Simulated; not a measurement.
# Ir3B2Bi, ωPBEh: a self-consistent calculation at fixed positions

Program: an electronic-structure code (development build), plane waves with its own PAW datasets. The cell is a known structure type with other elements put in, at an estimated volume. It was generated, and needn't be a real material.

## Input

Lengths are in Å, energies in eV and positions fractional. Keys for the starting density, mixing and convergence are left out.

```yaml
crystal:
  lattice:
    - [2.741272, 4.748022, 0.0]
    - [-2.741272, 4.748022, 0.0]
    - [0.0, 0.0, 3.045196]
  atoms:
    - { symbol: Ir, position: [0.5, 0.5, 0.5] }
    - { symbol: Ir, position: [0.5, 0.0, 0.5] }
    - { symbol: Ir, position: [0.0, 0.5, 0.5] }
    - { symbol: B, position: [0.3333, 0.3334, 0.0] }
    - { symbol: B, position: [0.6666, 0.6667, 0.0] }
    - { symbol: Bi, position: [0.0, 0.0, 0.0] }
kpoints:
  mp_grid: { grid: [2, 2, 4], shift: [0, 0, 0] }
magnetization:
  spin_polarized: false
scf:
  occupations: { method: fermi_dirac }
hamiltonian:
  pseudopotentials: { kind: paw }
  xc: wpbeh
basis:
  ecutwfc: 420
```

## Result

The hybrid ran on the mesh above. Its free energy and density were then corrected to a 4×4×6 mesh, by adding the change that a PBE run showed between the two meshes.

- Free energy: -48478.5706 eV per cell, -8079.7618 eV per atom (its zero depends on the PAW datasets)
- Valence electrons: 72
- k-points at the start of the run: 9
- Spin: not polarised

Electrons near each atom are the smooth valence density's integral over a sphere (radii in Å: Ir 1.40, B 1.15, Bi 1.40). The spheres may overlap, only waves up to 11 Å⁻¹ are summed, and the values aren't ionic charges.

| Atom | Electrons |
|---|---|
| Ir 1 | 16.37 |
| Ir 2 | 16.37 |
| Ir 3 | 16.37 |
| B 4 | 3.24 |
| B 5 | 3.24 |
| Bi 6 | 12.77 |

Long-wave Fourier components of the smooth valence density, as its integral over the cell times exp(-iG·r), in electrons:

| h k l | d, Å | Re | Im |
|---|---|---|---|
| 0 1 0 | 4.748 | -4.47 | 0.00 |
| 1 0 0 | 4.748 | -4.47 | 0.00 |
| 1 1 0 | 4.748 | -4.47 | 0.00 |
| 0 0 1 | 3.045 | -19.7 | 0.00 |
| 1 -1 0 | 2.741 | 0.22 | 0.00 |
| 1 2 0 | 2.741 | 0.22 | 0.00 |
| 2 1 0 | 2.741 | 0.22 | 0.00 |
| 0 1 1 | 2.563 | 13.8 | 0.00 |
| 0 1 -1 | 2.563 | 13.8 | 0.00 |
| 1 0 1 | 2.563 | 13.8 | 0.00 |
| 1 0 -1 | 2.563 | 13.8 | 0.00 |
| 1 1 1 | 2.563 | 13.8 | 0.00 |
| 1 1 -1 | 2.563 | 13.8 | 0.00 |
| 0 2 0 | 2.374 | 27.5 | 0.00 |

This state isn't known to be the ground state.
